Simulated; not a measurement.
# Zn2CoS2, a composed functional: a self-consistent calculation at fixed positions

Program: an electronic-structure code (development build), plane waves with its own PAW datasets. The cell is a known structure type with other elements put in, then strained and with its atoms displaced. It was generated, and needn't be a real material.

## Input

Lengths are in Å, energies in eV and positions fractional. Keys for the starting density, mixing and convergence are left out.

```yaml
crystal:
  lattice:
    - [0.008115, 0.000655, 2.973276]
    - [3.887915, -2.942256, 1.496582]
    - [3.86839, 2.927156, -1.475402]
  atoms:
    - { symbol: Zn, position: [0.533659, 0.673582, 0.672642] }
    - { symbol: Zn, position: [0.49143, 0.31123, 0.316173] }
    - { symbol: Co, position: [8.9e-05, 0.999778, 0.98256] }
    - { symbol: S, position: [0.711304, 0.77835, 0.213033] }
    - { symbol: S, position: [0.30989, 0.193114, 0.786462] }
kpoints:
  mp_grid: { grid: [7, 4, 4], shift: [0.0, 0.0, 0.0] }
magnetization:
  spin_polarized: false
scf:
  occupations: { method: methfessel_paxton, width: 0.2764 }
  lower_state_search: "off"
hamiltonian:
  pseudopotentials: { kind: paw }
  xc: { exchange: { rpw86: 0.81, pbe: 0.19 }, correlation: pbe }
basis:
  ecutwfc: 420
```

## Result

- Free energy: -13656.8099 eV per cell, -2731.3620 eV per atom (its zero depends on the PAW datasets)
- Energy extrapolated to zero smearing: -13656.8077 eV per cell
- Valence electrons: 53
- k-points at the start of the run: 58
- Spin: not polarised

Electrons near each atom are the smooth valence density's integral over a sphere (radii in Å: Zn 1.40, Co 1.39, S 1.32). The spheres may overlap, only waves up to 11 Å⁻¹ are summed, and the values aren't ionic charges.

| Atom | Electrons |
|---|---|
| Zn 1 | 11.15 |
| Zn 2 | 11.14 |
| Co 3 | 18.83 |
| S 4 | 6.05 |
| S 5 | 6.44 |

Long-wave Fourier components of the smooth valence density, as its integral over the cell times exp(-iG·r), in electrons:

| h k l | d, Å | Re | Im |
|---|---|---|---|
| 0 1 0 | 4.689 | 8.65 | -0.18 |
| 0 0 1 | 4.672 | 7.91 | 1.32 |
| 0 1 1 | 3.878 | 9.35 | 1.24 |
| 0 1 -1 | 2.935 | 24.7 | -1.56 |
| 1 1 0 | 2.781 | 12.3 | -0.25 |
| 1 0 -1 | 2.771 | 16.3 | -2.04 |
| 1 0 0 | 2.653 | -4.80 | 1.30 |
| 1 1 -1 | 2.652 | -4.35 | -0.29 |
| 0 2 1 | 2.369 | 25.8 | 3.22 |
| 0 1 2 | 2.363 | 25.3 | 4.14 |
| 0 2 0 | 2.345 | -0.99 | -1.36 |
| 0 0 2 | 2.336 | -0.99 | 1.76 |
| 1 2 0 | 2.196 | 20.1 | 0.13 |
| 1 1 1 | 2.193 | 19.7 | 1.17 |

This state isn't known to be the ground state.
